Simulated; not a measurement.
# BrMn3, HSE06: a self-consistent calculation at fixed positions

Program: an electronic-structure code (development build), plane waves with its own PAW datasets. The cell is a known structure type with other elements put in, then strained and with its atoms displaced. It was generated, and needn't be a real material.

## Input

Lengths are in Å, energies in eV and positions fractional. Keys for the starting density, mixing and convergence are left out.

```yaml
crystal:
  lattice:
    - [4.059486, -0.0301, 0.014043]
    - [-0.0301, 4.098142, -0.137517]
    - [0.014043, -0.137517, 4.241918]
  atoms:
    - { symbol: Br, position: [0.983687, 0.010796, 0.99279], spin: 0.0 }
    - { symbol: Mn, position: [0.948673, 0.528782, 0.510916], spin: 4.5 }
    - { symbol: Mn, position: [0.495358, 0.979894, 0.488395], spin: -4.5 }
    - { symbol: Mn, position: [0.490556, 0.476298, 0.998106], spin: 4.5 }
kpoints:
  mp_grid: { grid: [5, 5, 4], shift: [0, 0, 0] }
magnetization:
  spin_polarized: true
scf:
  occupations: { method: fermi_dirac, width: 0.0237 }
hamiltonian:
  pseudopotentials: { kind: paw }
  xc: hse06
basis:
  ecutwfc: 420
```

## Result

- Free energy: -14477.1710 eV per cell, -3619.2927 eV per atom (its zero depends on the PAW datasets)
- Energy extrapolated to zero smearing: -14477.1698 eV per cell
- Valence electrons: 52
- k-points at the start of the run: 51
- Spin: collinear
- Total spin moment of the cell: about 4.4 μB

Electrons near each atom are the smooth valence density's integral over a sphere (radii in Å: Br 1.40, Mn 1.40). The spheres may overlap, only waves up to 11 Å⁻¹ are summed, and the values aren't ionic charges. The spin moments are the program's own, from other spheres that don't overlap.

| Atom | Electrons | Spin moment, μB |
|---|---|---|
| Br 1 | 6.19 | 0.05 |
| Mn 2 | 14.07 | 4.22 |
| Mn 3 | 14.03 | -4.31 |
| Mn 4 | 14.03 | 4.35 |

Long-wave Fourier components of the smooth valence density, as its integral over the cell times exp(-iG·r), in electrons:

| h k l | d, Å | Re | Im |
|---|---|---|---|
| 0 0 1 | 4.235 | -7.81 | 0.29 |
| 0 1 0 | 4.091 | -7.72 | 1.64 |
| 1 0 0 | 4.059 | -8.45 | 3.20 |
| 0 1 -1 | 3.044 | -7.47 | -3.49 |
| 1 0 1 | 2.939 | -7.15 | -1.88 |
| 1 0 -1 | 2.922 | -6.57 | -4.66 |
| 1 -1 0 | 2.902 | -6.15 | -4.37 |
| 1 1 0 | 2.861 | -7.34 | -0.81 |
| 0 1 1 | 2.850 | -7.29 | -6.13 |
| 1 -1 1 | 2.453 | 27.9 | 3.25 |
| 1 1 -1 | 2.418 | 27.9 | 4.28 |
| 1 -1 -1 | 2.339 | 25.9 | 2.53 |
| 1 1 1 | 2.326 | 26.9 | 4.57 |
| 0 0 2 | 2.117 | 24.7 | 0.35 |

This state isn't known to be the ground state.
